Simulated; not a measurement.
# NiBr2, r2SCAN: a self-consistent calculation at fixed positions

Program: an electronic-structure code (development build), plane waves with its own PAW datasets. The cell is a known structure type with other elements put in, then strained and with its atoms displaced. It was generated, and needn't be a real material.

## Input

Lengths are in Å, energies in eV and positions fractional. Keys for the starting density, mixing and convergence are left out.

```yaml
crystal:
  lattice:
    - [-0.000974, -1.795829, 3.085181]
    - [1.135017, -1.641723, -3.176133]
    - [5.324516, 1.542706, 3.082571]
  atoms:
    - { symbol: Ni, position: [0.015305, 0.011878, 0.012389] }
    - { symbol: Br, position: [0.822465, 0.261004, 0.749855] }
    - { symbol: Br, position: [0.228874, 0.765331, 0.253006] }
kpoints:
  mp_grid: { grid: [6, 6, 3], shift: [0.5, 0.0, 0.5] }
magnetization:
  spin_polarized: false
scf:
  occupations: { method: fermi_dirac }
  lower_state_search: "off"
hamiltonian:
  pseudopotentials: { kind: paw }
  xc: r2scan
basis:
  ecutwfc: 500
```

## Result

- Free energy: -11431.8259 eV per cell, -3810.6086 eV per atom (its zero depends on the PAW datasets)
- Energy extrapolated to zero smearing: -11431.7333 eV per cell
- Valence electrons: 32
- k-points at the start of the run: 54
- Spin: not polarised

Electrons near each atom are the smooth valence density's integral over a sphere (radii in Å: Ni 1.38, Br 1.40). The spheres may overlap, only waves up to 11 Å⁻¹ are summed, and the values aren't ionic charges.

| Atom | Electrons |
|---|---|
| Ni 1 | 17.24 |
| Br 2 | 6.06 |
| Br 3 | 6.09 |

Long-wave Fourier components of the smooth valence density, as the integral over the cell of the density times exp(-iG·r), in electrons:

| h k l | d, Å | Re | Im |
|---|---|---|---|
| 0 0 1 | 5.999 | 16.4 | -1.26 |
| 0 1 0 | 3.193 | 14.0 | -1.04 |
| 1 -1 1 | 3.123 | 11.9 | -1.21 |
| 1 0 0 | 3.008 | 15.1 | -1.56 |
| 1 -1 0 | 3.006 | 8.12 | 0.14 |
| 0 0 2 | 3.000 | 7.72 | -2.01 |
| 0 1 -1 | 2.993 | 7.90 | 0.47 |
| 1 0 1 | 2.928 | 8.09 | -1.44 |
| 0 1 1 | 2.672 | 17.0 | -2.35 |
| 1 -1 2 | 2.583 | 16.2 | -2.60 |
| 1 0 -1 | 2.500 | 15.8 | -0.75 |
| 1 -1 -1 | 2.395 | 13.0 | 0.61 |
| 1 0 2 | 2.369 | 10.6 | -2.81 |
| 0 1 -2 | 2.352 | 11.8 | 0.98 |

This state isn't known to be the ground state. Spin polarisation was switched off, and a magnetic state may lie much lower.
